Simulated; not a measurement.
# Mn2O8Co3, r2SCAN: a self-consistent calculation at fixed positions

Program: an electronic-structure code (development build), plane waves with its own PAW datasets. The cell is a known structure type with other elements put in, at an estimated volume. It was generated, and needn't be a real material.

## Input

Lengths are in Å, energies in eV and positions fractional. Keys for the starting density, mixing and convergence are left out.

```yaml
crystal:
  lattice:
    - [4.7054246, 2.73492183, 0.0]
    - [4.7054246, -2.73492183, 0.0]
    - [1.10093844, 0.0, -4.63919466]
  atoms:
    - { symbol: Mn, position: [0.2803, 0.2803, 0.5693] }
    - { symbol: Mn, position: [0.7197, 0.7197, 0.4307] }
    - { symbol: O, position: [0.346, 0.8916, 0.6335] }
    - { symbol: O, position: [0.1084, 0.654, 0.3665] }
    - { symbol: O, position: [0.654, 0.1084, 0.3665] }
    - { symbol: O, position: [0.8916, 0.346, 0.6335] }
    - { symbol: O, position: [0.1021, 0.1021, 0.1366] }
    - { symbol: O, position: [0.8979, 0.8979, 0.8634] }
    - { symbol: O, position: [0.3964, 0.3964, 0.8887] }
    - { symbol: O, position: [0.6036, 0.6036, 0.1113] }
    - { symbol: Co, position: [0.2589, 0.7411, 0.0] }
    - { symbol: Co, position: [0.7411, 0.2589, 0.0] }
    - { symbol: Co, position: [0.0, 0.0, 0.5] }
kpoints:
  mp_grid: { grid: [4, 4, 4], shift: [0.5, 0.5, 0.0] }
magnetization:
  spin_polarized: false
scf:
  occupations: { method: fermi_dirac, width: 0.0474 }
  lower_state_search: "off"
hamiltonian:
  pseudopotentials: { kind: paw }
  xc: r2scan
basis:
  ecutwfc: 500
```

## Result

- Free energy: -27744.8945 eV per cell, -2134.2227 eV per atom (its zero depends on the PAW datasets)
- Energy extrapolated to zero smearing: -27744.8463 eV per cell
- Valence electrons: 129
- k-points at the start of the run: 22
- Spin: not polarised

Electrons near each atom are the smooth valence density's integral over a sphere (radii in Å: Mn 1.40, O 0.95, Co 1.39). The spheres may overlap, only waves up to 11 Å⁻¹ are summed, and the values aren't ionic charges.

| Atom | Electrons |
|---|---|
| Mn 1 | 15.18 |
| Mn 2 | 15.18 |
| O 3 | 5.83 |
| O 4 | 5.83 |
| O 5 | 5.83 |
| O 6 | 5.83 |
| O 7 | 5.76 |
| O 8 | 5.76 |
| O 9 | 5.73 |
| O 10 | 5.73 |
| Co 11 | 18.62 |
| Co 12 | 18.62 |
| Co 13 | 18.80 |

Long-wave Fourier components of the smooth valence density, as its integral over the cell times exp(-iG·r), in electrons:

| h k l | d, Å | Re | Im |
|---|---|---|---|
| 0 1 0 | 4.696 | 10.6 | 0.00 |
| 1 0 0 | 4.696 | 10.6 | 0.00 |
| 0 0 1 | 4.639 | -6.94 | 0.00 |
| 1 1 0 | 4.578 | 28.1 | 0.00 |
| 1 1 1 | 3.716 | 33.3 | 0.00 |
| 0 1 1 | 3.515 | -3.09 | 0.00 |
| 1 0 1 | 3.515 | -3.09 | 0.00 |
| 0 1 -1 | 3.121 | -21.9 | 0.00 |
| 1 0 -1 | 3.121 | -21.9 | 0.00 |
| 1 1 -1 | 2.937 | 33.8 | 0.00 |
| 1 -1 0 | 2.735 | 8.37 | 0.00 |
| 1 2 0 | 2.665 | 19.5 | 0.00 |
| 2 1 0 | 2.665 | 19.5 | 0.00 |
| 1 2 1 | 2.543 | -26.6 | 0.00 |

This state isn't known to be the ground state.
